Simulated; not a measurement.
# Sc4Sn8, PBE: a self-consistent calculation at fixed positions

Program: an electronic-structure code (development build), plane waves with its own PAW datasets. The cell matches entry 2003934 of the Crystallography Open Database, at 1.016 times its volume per atom.

## Input

Lengths are in Å, energies in eV and positions fractional. Keys for the starting density, mixing and convergence are left out.

```yaml
crystal:
  lattice:
    - [0.0, 4.256209, 0.0]
    - [4.256209, 0.0, 0.0]
    - [2.128104, 2.128104, -15.604591]
  atoms:
    - { symbol: Sc, position: [0.4516, 0.2016, 0.5968] }
    - { symbol: Sc, position: [0.2016, 0.4516, 0.0968] }
    - { symbol: Sc, position: [0.5484, 0.7984, 0.4032] }
    - { symbol: Sc, position: [0.7984, 0.5484, 0.9032] }
    - { symbol: Sn, position: [0.2832, 0.0332, 0.9336] }
    - { symbol: Sn, position: [0.0332, 0.2832, 0.4336] }
    - { symbol: Sn, position: [0.7168, 0.9668, 0.0664] }
    - { symbol: Sn, position: [0.9668, 0.7168, 0.5664] }
    - { symbol: Sn, position: [0.625, 0.375, 0.25] }
    - { symbol: Sn, position: [0.375, 0.625, 0.75] }
    - { symbol: Sn, position: [0.875, 0.125, 0.75] }
    - { symbol: Sn, position: [0.125, 0.875, 0.25] }
kpoints:
  mp_grid: { grid: [4, 4, 2], shift: [0.0, 0.0, 0.5] }
magnetization:
  spin_polarized: false
scf:
  occupations: { method: fermi_dirac }
  lower_state_search: "off"
hamiltonian:
  pseudopotentials: { kind: paw }
  xc: pbe
basis:
  ecutwfc: 420
```

## Result

- Free energy: -56742.6161 eV per cell, -4728.5513 eV per atom (its zero depends on the PAW datasets)
- Energy extrapolated to zero smearing: -56742.5106 eV per cell
- Valence electrons: 156
- k-points at the start of the run: 10
- Spin: not polarised

Electrons near each atom are the smooth valence density's integral over a sphere (radii in Å: Sc 1.40, Sn 1.40). The spheres may overlap, only waves up to 11 Å⁻¹ are summed, and the values aren't ionic charges.

| Atom | Electrons |
|---|---|
| Sc 1 | 9.48 |
| Sc 2 | 9.48 |
| Sc 3 | 9.48 |
| Sc 4 | 9.48 |
| Sn 5 | 12.34 |
| Sn 6 | 12.34 |
| Sn 7 | 12.34 |
| Sn 8 | 12.34 |
| Sn 9 | 12.29 |
| Sn 10 | 12.29 |
| Sn 11 | 12.29 |
| Sn 12 | 12.29 |

Long-wave Fourier components of the smooth valence density, as its integral over the cell times exp(-iG·r), in electrons:

| h k l | d, Å | Re | Im |
|---|---|---|---|
| 0 0 2 | 7.802 | -2.88 | 0.00 |
| 0 1 0 | 4.217 | 5.46 | 0.00 |
| 0 1 1 | 4.217 | 5.46 | 0.00 |
| 1 0 0 | 4.217 | 5.46 | 0.00 |
| 1 0 1 | 4.217 | -5.46 | 0.00 |
| 0 1 2 | 3.939 | 6.24 | 0.00 |
| 0 1 -1 | 3.939 | 6.24 | 0.00 |
| 1 0 2 | 3.939 | 6.24 | 0.00 |
| 1 0 -1 | 3.939 | -6.24 | 0.00 |
| 0 0 4 | 3.901 | 12.4 | 0.00 |
| 0 1 -2 | 3.517 | 6.80 | 0.00 |
| 1 0 -2 | 3.517 | 6.80 | 0.00 |
| 0 1 3 | 3.517 | 6.80 | 0.00 |
| 1 0 3 | 3.517 | -6.80 | 0.00 |

This state isn't known to be the ground state.
